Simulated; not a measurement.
# BaBr2, HSE06: a self-consistent calculation at fixed positions

Program: an electronic-structure code (development build), plane waves with its own PAW datasets. The cell is a known structure type with other elements put in, at an estimated volume. It was generated, and needn't be a real material.

## Input

Lengths are in Å, energies in eV and positions fractional. Keys for the starting density, mixing and convergence are left out.

```yaml
crystal:
  lattice:
    - [0.0, 3.746083, 3.746083]
    - [3.746083, 0.0, 3.746083]
    - [3.746083, 3.746083, 0.0]
  atoms:
    - { symbol: Ba, position: [0.0, 0.0, 0.0] }
    - { symbol: Br, position: [0.25, 0.25, 0.25] }
    - { symbol: Br, position: [0.75, 0.75, 0.75] }
kpoints:
  mp_grid: { grid: [3, 3, 3], shift: [0, 0, 0] }
magnetization:
  spin_polarized: false
scf:
  occupations: { method: fermi_dirac, width: 0.01 }
hamiltonian:
  pseudopotentials: { kind: paw }
  xc: hse06
basis:
  ecutwfc: 420
```

## Result

The hybrid ran on the mesh above. Its free energy and density were then corrected to a 4×4×4 mesh, by adding the change that a PBE run showed between the two meshes.

- Free energy: -11531.5559 eV per cell, -3843.8520 eV per atom (its zero depends on the PAW datasets)
- Valence electrons: 24
- k-points at the start of the run: 4
- Spin: not polarised

Electrons near each atom are the smooth valence density's integral over a sphere (radii in Å: Ba 1.40, Br 1.40). The spheres may overlap, only waves up to 11 Å⁻¹ are summed, and the values aren't ionic charges.

| Atom | Electrons |
|---|---|
| Ba 1 | 7.33 |
| Br 2 | 6.17 |
| Br 3 | 6.17 |

Long-wave Fourier components of the smooth valence density, as the integral over the cell of the density times exp(-iG·r), in electrons:

| h k l | d, Å | Re | Im |
|---|---|---|---|
| 0 0 1 | 4.326 | 5.60 | 0.00 |
| 0 1 0 | 4.326 | 5.60 | 0.00 |
| 1 0 0 | 4.326 | 5.60 | 0.00 |
| 1 1 1 | 4.326 | 5.60 | 0.00 |
| 0 1 1 | 3.746 | -3.37 | 0.00 |
| 1 0 1 | 3.746 | -3.37 | 0.00 |
| 1 1 0 | 3.746 | -3.37 | 0.00 |
| 0 1 -1 | 2.649 | 7.06 | 0.00 |
| 1 0 -1 | 2.649 | 7.06 | 0.00 |
| 1 -1 0 | 2.649 | 7.06 | 0.00 |
| 1 1 2 | 2.649 | 7.06 | 0.00 |
| 1 2 1 | 2.649 | 7.06 | 0.00 |
| 2 1 1 | 2.649 | 7.06 | 0.00 |
| 0 1 2 | 2.259 | 1.66 | 0.00 |

This state isn't known to be the ground state.
